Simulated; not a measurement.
# CdCrF6, r2SCAN +U: a self-consistent calculation at fixed positions

Program: an electronic-structure code (development build), plane waves with its own PAW datasets. The cell matches entry 1525283 of the Crystallography Open Database, at 0.964 times its volume per atom.

## Input

Lengths are in Å, energies in eV and positions fractional. Keys for the starting density, mixing and convergence are left out.

```yaml
crystal:
  lattice:
    - [2.53915497, 1.46598161, 4.63536077]
    - [-2.53915497, 1.46598161, 4.63536077]
    - [0.0, -2.93196323, 4.63536077]
  atoms:
    - { symbol: Cd, position: [0.5, 0.5, 0.5] }
    - { symbol: Cr, position: [0.0, 0.0, 0.0] }
    - { symbol: F, position: [0.22, 0.63, 0.925] }
    - { symbol: F, position: [0.925, 0.22, 0.63] }
    - { symbol: F, position: [0.63, 0.925, 0.22] }
    - { symbol: F, position: [0.78, 0.37, 0.075] }
    - { symbol: F, position: [0.075, 0.78, 0.37] }
    - { symbol: F, position: [0.37, 0.075, 0.78] }
kpoints:
  mp_grid: { grid: [4, 4, 4], shift: [0.0, 0.0, 0.0] }
magnetization:
  spin_polarized: true
scf:
  occupations: { method: fermi_dirac }
hamiltonian:
  pseudopotentials: { kind: paw }
  xc: r2scan
  hubbard:
    projectors: all-electron-ortho-atomic
    sites: [{ species: Cr, l: d, u_eff: 1.99 }]
basis:
  ecutwfc: 500
```

## Result

- Free energy: -16511.7493 eV per cell, -2063.9687 eV per atom (its zero depends on the PAW datasets)
- Energy extrapolated to zero smearing: -16511.7490 eV per cell
- Valence electrons: 76
- k-points at the start of the run: 14
- Spin: collinear
- Total spin moment of the cell: about 2.0 μB

Electrons near each atom are the smooth valence density's integral over a sphere (radii in Å: Cd 1.40, Cr 1.40, F 0.96). The spheres may overlap, only waves up to 11 Å⁻¹ are summed, and the values aren't ionic charges. The spin moments are the program's own, from other spheres that don't overlap.

| Atom | Electrons | Spin moment, μB |
|---|---|---|
| Cd 1 | 18.61 | 0.00 |
| Cr 2 | 15.14 | 1.65 |
| F 3 | 6.76 | 0.00 |
| F 4 | 6.76 | 0.00 |
| F 5 | 6.76 | 0.00 |
| F 6 | 6.76 | 0.00 |
| F 7 | 6.76 | 0.00 |
| F 8 | 6.76 | 0.00 |

Eigenvalues of the Hubbard occupation matrices (spin up; spin down):

- Cr 2 3d: 0.27 0.33 0.33 0.96 0.96; 0.14 0.14 0.18 0.28 0.28

Long-wave Fourier components of the smooth valence density, as its integral over the cell times exp(-iG·r), in electrons:

| h k l | d, Å | Re | Im |
|---|---|---|---|
| 1 1 1 | 4.635 | 0.75 | 0.00 |
| 0 1 0 | 4.193 | -0.23 | 0.00 |
| 1 0 0 | 4.193 | -0.23 | 0.00 |
| 0 0 1 | 4.193 | -0.23 | 0.00 |
| 0 1 1 | 3.717 | 28.3 | 0.00 |
| 1 0 1 | 3.717 | 28.3 | 0.00 |
| 1 1 0 | 3.717 | 28.3 | 0.00 |
| 1 1 2 | 2.727 | 19.7 | 0.00 |
| 1 2 1 | 2.727 | 19.7 | 0.00 |
| 2 1 1 | 2.727 | 19.7 | 0.00 |
| 1 -1 0 | 2.539 | 6.14 | 0.00 |
| 0 1 -1 | 2.539 | 6.14 | 0.00 |
| 1 0 -1 | 2.539 | 6.14 | 0.00 |
| 2 2 1 | 2.351 | -6.48 | 0.00 |

This state isn't known to be the ground state.
